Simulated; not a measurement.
# Y2Se6Ag2Ba2, r2SCAN: a self-consistent calculation at fixed positions

Program: an electronic-structure code (development build), plane waves with its own PAW datasets. The cell is a slab in vacuum. It was generated, and needn't be a real material.

## Input

Lengths are in Å, energies in eV and positions fractional. Keys for the starting density, mixing and convergence are left out.

```yaml
crystal:
  lattice:
    - [4.198434, 0.0, 0.0]
    - [0.012432, 10.532271, 0.0]
    - [0.0, 0.0, 22.53491573]
  atoms:
    - { symbol: "Y", position: [0.680167, 0.992616, 0.53801346] }
    - { symbol: "Y", position: [0.716174, 0.492602, 0.53216166] }
    - { symbol: Se, position: [0.212648, 0.944627, 0.62280755] }
    - { symbol: Se, position: [0.196631, 0.451145, 0.44379271] }
    - { symbol: Se, position: [0.165531, 0.039806, 0.4508737] }
    - { symbol: Se, position: [0.180524, 0.552142, 0.61370538] }
    - { symbol: Ag, position: [0.238761, 0.77054, 0.55322814] }
    - { symbol: Ag, position: [0.1576, 0.240894, 0.51151504] }
    - { symbol: Se, position: [0.698552, 0.249887, 0.57998788] }
    - { symbol: Se, position: [0.704205, 0.749209, 0.47513791] }
    - { symbol: Ba, position: [0.155662, 0.741656, 0.37719245] }
    - { symbol: Ba, position: [0.70523, 0.270297, 0.38100386] }
kpoints:
  mp_grid: { grid: [4, 2, 1], shift: [0.0, 0.0, 0.0] }
magnetization:
  spin_polarized: false
scf:
  occupations: { method: fermi_dirac }
  lower_state_search: "off"
hamiltonian:
  pseudopotentials: { kind: paw }
  xc: r2scan
efield:
  axis: 3
  dipole_correction: true
basis:
  ecutwfc: 500
```

## Result

- Free energy: -67739.7460 eV per cell, -5644.9788 eV per atom (its zero depends on the PAW datasets)
- Energy extrapolated to zero smearing: -67739.6432 eV per cell
- Valence electrons: 176
- k-points at the start of the run: 6
- Spin: not polarised

Electrons near each atom are the smooth valence density's integral over a sphere (radii in Å: Y 1.40, Se 1.40, Ag 1.40, Ba 1.40). The spheres may overlap, only waves up to 11 Å⁻¹ are summed, and the values aren't ionic charges.

| Atom | Electrons |
|---|---|
| Y 1 | 8.78 |
| Y 2 | 8.80 |
| Se 3 | 15.04 |
| Se 4 | 15.17 |
| Se 5 | 15.14 |
| Se 6 | 14.97 |
| Ag 7 | 18.18 |
| Ag 8 | 18.22 |
| Se 9 | 15.10 |
| Se 10 | 15.21 |
| Ba 11 | 7.35 |
| Ba 12 | 7.34 |

Long-wave Fourier components of the smooth valence density, as its integral over the cell times exp(-iG·r), in electrons:

| h k l | d, Å | Re | Im |
|---|---|---|---|
| 0 0 1 | 22.535 | -155 | 15.4 |
| 0 0 2 | 11.268 | 102 | -25.0 |
| 0 1 0 | 10.532 | 1.83 | 1.71 |
| 0 1 1 | 9.542 | -6.07 | 3.34 |
| 0 1 -1 | 9.542 | 2.52 | -3.44 |
| 0 1 2 | 7.694 | 7.78 | -8.10 |
| 0 1 -2 | 7.694 | -4.24 | 0.97 |
| 0 0 3 | 7.512 | -43.7 | 24.4 |
| 0 1 3 | 6.116 | -6.38 | 9.25 |
| 0 1 -3 | 6.116 | 1.91 | 3.07 |
| 0 0 4 | 5.634 | 1.36 | -13.8 |
| 0 2 0 | 5.266 | -11.1 | 6.42 |
| 0 2 1 | 5.128 | 11.3 | 2.98 |
| 0 2 -1 | 5.128 | 13.0 | -13.4 |

This state isn't known to be the ground state.
